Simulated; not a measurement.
# Tb2Ge4Al4, r2SCAN: a self-consistent calculation at fixed positions

Program: an electronic-structure code (development build), plane waves with its own PAW datasets. The cell is a crystal's, with a point defect. It was generated, and needn't be a real material.

## Input

Lengths are in Å, energies in eV and positions fractional. Keys for the starting density, mixing and convergence are left out.

```yaml
crystal:
  lattice:
    - [6.195421, 3.711716, -0.146563]
    - [-2.077493, 3.733112, -0.02501]
    - [-0.095524, -0.100541, 6.849783]
  atoms:
    - { symbol: Tb, position: [0.002158, 0.990215, 0.997584] }
    - { symbol: Ge, position: [0.50258, 0.511638, 0.003794] }
    - { symbol: Al, position: [0.170213, 0.504851, 0.637788] }
    - { symbol: Al, position: [0.670947, 0.97847, 0.656346] }
    - { symbol: Al, position: [0.327309, 0.007857, 0.360231] }
    - { symbol: Al, position: [0.830703, 0.499468, 0.359761] }
    - { symbol: Ge, position: [0.170401, 0.487938, 0.260626] }
    - { symbol: Tb, position: [0.665466, 0.000561, 0.260979] }
    - { symbol: Ge, position: [0.339355, 0.998624, 0.74332] }
    - { symbol: Ge, position: [0.827796, 0.490482, 0.746153] }
kpoints:
  mp_grid: { grid: [3, 4, 3], shift: [0.0, 0.5, 0.5] }
magnetization:
  spin_polarized: false
scf:
  occupations: { method: cold, width: 0.0455 }
hamiltonian:
  pseudopotentials: { kind: paw }
  xc: r2scan
basis:
  ecutwfc: 500
```

## Result

- Free energy: -39272.4822 eV per cell, -3927.2482 eV per atom (its zero depends on the PAW datasets)
- Energy extrapolated to zero smearing: -39272.4827 eV per cell
- Valence electrons: 106
- k-points at the start of the run: 18
- Spin: not polarised

Electrons near each atom are the smooth valence density's integral over a sphere (radii in Å: Tb 1.40, Ge 1.40, Al 1.40). The spheres may overlap, only waves up to 11 Å⁻¹ are summed, and the values aren't ionic charges.

| Atom | Electrons |
|---|---|
| Tb 1 | 16.84 |
| Ge 2 | 12.63 |
| Al 3 | 2.12 |
| Al 4 | 2.23 |
| Al 5 | 2.25 |
| Al 6 | 2.35 |
| Ge 7 | 13.17 |
| Tb 8 | 17.29 |
| Ge 9 | 13.10 |
| Ge 10 | 13.15 |

Long-wave Fourier components of the smooth valence density, as the integral over the cell of the density times exp(-iG·r), in electrons:

| h k l | d, Å | Re | Im |
|---|---|---|---|
| 1 0 0 | 7.214 | 0.88 | 3.86 |
| 0 0 1 | 6.845 | 21.3 | -4.06 |
| 1 0 -1 | 5.066 | 1.36 | -1.72 |
| 1 0 1 | 4.871 | 5.79 | 1.72 |
| 0 1 0 | 4.270 | 6.03 | 0.38 |
| 1 1 0 | 3.727 | -0.94 | 1.17 |
| 0 1 -1 | 3.640 | 2.59 | 3.51 |
| 1 -1 0 | 3.625 | -0.44 | 2.57 |
| 2 0 0 | 3.607 | -1.05 | -2.67 |
| 0 1 1 | 3.606 | 1.67 | -0.33 |
| 0 0 2 | 3.423 | -21.6 | 1.80 |
| 1 1 -1 | 3.314 | -10.8 | -3.12 |
| 2 0 -1 | 3.244 | 59.3 | -1.25 |
| 1 1 1 | 3.233 | 59.2 | 1.02 |

This state isn't known to be the ground state. Spin polarisation was switched off, and a magnetic state may lie much lower.
